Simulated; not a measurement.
# Pb4Au2K2Na4, r2SCAN: a self-consistent calculation at fixed positions

Program: an electronic-structure code (development build), plane waves with its own PAW datasets. The cell is a known structure type with other elements put in, then strained and with its atoms displaced. It was generated, and needn't be a real material.

## Input

Lengths are in Å, energies in eV and positions fractional. Keys for the starting density, mixing and convergence are left out.

```yaml
crystal:
  lattice:
    - [11.592524, 0.021876, -0.037774]
    - [0.011672, 6.299449, -0.04591]
    - [-0.014733, -0.03356, 4.572215]
  atoms:
    - { symbol: Pb, position: [0.138906, 0.760526, 0.01087] }
    - { symbol: Pb, position: [0.873015, 0.253637, 0.986302] }
    - { symbol: Pb, position: [0.62539, 0.755485, 0.466862] }
    - { symbol: Pb, position: [0.360896, 0.239395, 0.487215] }
    - { symbol: Au, position: [0.998839, 0.006734, 0.980704] }
    - { symbol: Au, position: [0.498963, 0.48812, 0.476375] }
    - { symbol: K, position: [0.00656, 0.482181, 0.491226] }
    - { symbol: K, position: [0.502382, 0.995371, 0.998785] }
    - { symbol: Na, position: [0.259831, 0.394479, 0.977714] }
    - { symbol: Na, position: [0.741069, 0.615416, 0.997642] }
    - { symbol: Na, position: [0.771112, 0.11581, 0.479786] }
    - { symbol: Na, position: [0.237834, 0.877735, 0.520214] }
kpoints:
  mp_grid: { grid: [2, 3, 4], shift: [0.5, 0.5, 0.0] }
magnetization:
  spin_polarized: false
scf:
  occupations: { method: fermi_dirac }
  lower_state_search: "off"
hamiltonian:
  pseudopotentials: { kind: paw }
  xc: r2scan
basis:
  ecutwfc: 500
```

## Result

- Free energy: -83039.0660 eV per cell, -6919.9222 eV per atom (its zero depends on the PAW datasets)
- Energy extrapolated to zero smearing: -83038.9349 eV per cell
- Valence electrons: 148
- k-points at the start of the run: 12
- Spin: not polarised

Electrons near each atom are the smooth valence density's integral over a sphere (radii in Å: Pb 1.40, Au 1.40, K 1.40, Na 1.40). The spheres may overlap, only waves up to 11 Å⁻¹ are summed, and the values aren't ionic charges.

| Atom | Electrons |
|---|---|
| Pb 1 | 12.53 |
| Pb 2 | 12.75 |
| Pb 3 | 12.52 |
| Pb 4 | 12.52 |
| Au 5 | 18.61 |
| Au 6 | 18.44 |
| K 7 | 7.92 |
| K 8 | 7.93 |
| Na 9 | 8.48 |
| Na 10 | 8.45 |
| Na 11 | 8.46 |
| Na 12 | 8.53 |

Long-wave Fourier components of the smooth valence density, as its integral over the cell times exp(-iG·r), in electrons:

| h k l | d, Å | Re | Im |
|---|---|---|---|
| 1 0 0 | 11.592 | 0.70 | -1.70 |
| 0 1 0 | 6.299 | 1.23 | -1.98 |
| 2 0 0 | 5.796 | 11.8 | 0.59 |
| 1 1 0 | 5.543 | 20.4 | -2.09 |
| 1 -1 0 | 5.526 | 19.1 | 2.19 |
| 0 0 1 | 4.572 | 0.30 | -2.39 |
| 2 1 0 | 4.273 | 43.5 | -2.42 |
| 1 0 -1 | 4.262 | 38.3 | -4.71 |
| 2 -1 0 | 4.257 | -42.3 | 3.06 |
| 1 0 1 | 4.244 | 43.2 | 6.48 |
| 3 0 0 | 3.864 | -2.14 | 3.57 |
| 0 1 -1 | 3.726 | 15.2 | -1.39 |
| 0 1 1 | 3.675 | 18.4 | 4.57 |
| 2 0 -1 | 3.601 | 1.89 | 1.23 |

This state isn't known to be the ground state.
